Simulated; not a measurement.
# SnAs2S6K2, a composed functional: a self-consistent calculation at fixed positions

Program: an electronic-structure code (development build), plane waves with its own PAW datasets. The cell is disordered. It was generated, and needn't be a real material.

## Input

Lengths are in Å, energies in eV and positions fractional. Keys for the starting density, mixing and convergence are left out.

```yaml
crystal:
  lattice:
    - [6.266722, 1.372883, -1.785021]
    - [-0.070485, 7.035629, 0.82281]
    - [-1.086555, 0.173891, 7.343934]
  atoms:
    - { symbol: Sn, position: [0.835186, 0.030211, 0.391447] }
    - { symbol: As, position: [0.04827, 0.598832, 0.520152] }
    - { symbol: As, position: [0.941699, 0.380082, 0.213279] }
    - { symbol: S, position: [0.905091, 0.774203, 0.770794] }
    - { symbol: S, position: [0.361721, 0.099688, 0.580003] }
    - { symbol: S, position: [0.329745, 0.2854, 0.861707] }
    - { symbol: S, position: [0.305943, 0.541528, 0.312452] }
    - { symbol: S, position: [0.524215, 0.812066, 0.442119] }
    - { symbol: S, position: [4.7e-05, 0.898347, 0.110837] }
    - { symbol: K, position: [0.778449, 0.329439, 0.727723] }
    - { symbol: K, position: [0.463638, 0.757159, 0.981641] }
kpoints:
  mp_grid: { grid: [3, 3, 3], shift: [0.0, 0.0, 0.5] }
magnetization:
  spin_polarized: false
scf:
  occupations: { method: fermi_dirac }
  lower_state_search: "off"
hamiltonian:
  pseudopotentials: { kind: paw }
  xc: { exchange: { rpbe: 0.25, slater: 0.75 }, correlation: lyp }
basis:
  ecutwfc: 420
```

## Result

- Free energy: -23595.4419 eV per cell, -2145.0402 eV per atom (its zero depends on the PAW datasets)
- Energy extrapolated to zero smearing: -23595.3187 eV per cell
- Valence electrons: 98
- k-points at the start of the run: 14
- Spin: not polarised

Electrons near each atom are the smooth valence density's integral over a sphere (radii in Å: Sn 1.40, As 1.40, S 1.32, K 1.40). The spheres may overlap, only waves up to 11 Å⁻¹ are summed, and the values aren't ionic charges.

| Atom | Electrons |
|---|---|
| Sn 1 | 12.01 |
| As 2 | 13.59 |
| As 3 | 13.61 |
| S 4 | 5.00 |
| S 5 | 4.90 |
| S 6 | 4.94 |
| S 7 | 4.96 |
| S 8 | 4.98 |
| S 9 | 4.95 |
| K 10 | 7.82 |
| K 11 | 7.80 |

Long-wave Fourier components of the smooth valence density, as its integral over the cell times exp(-iG·r), in electrons:

| h k l | d, Å | Re | Im |
|---|---|---|---|
| 0 1 0 | 6.806 | -7.42 | 3.27 |
| 0 0 1 | 6.636 | -16.4 | -9.02 |
| 1 0 0 | 5.928 | 22.0 | 7.41 |
| 1 0 -1 | 5.846 | -13.9 | 9.29 |
| 0 1 1 | 5.402 | -1.43 | -1.85 |
| 1 1 0 | 5.126 | -4.95 | 4.23 |
| 1 1 -1 | 4.523 | 10.0 | -12.6 |
| 1 -1 -1 | 4.351 | -10.0 | -5.20 |
| 0 1 -1 | 4.290 | 0.99 | -2.39 |
| 1 -1 0 | 4.015 | -17.6 | 11.7 |
| 1 1 1 | 3.710 | 1.32 | -19.5 |
| 1 0 1 | 3.699 | -7.52 | -13.9 |
| 1 0 -2 | 3.640 | -6.36 | -2.50 |
| 0 2 0 | 3.403 | 0.50 | 5.43 |

This state isn't known to be the ground state.
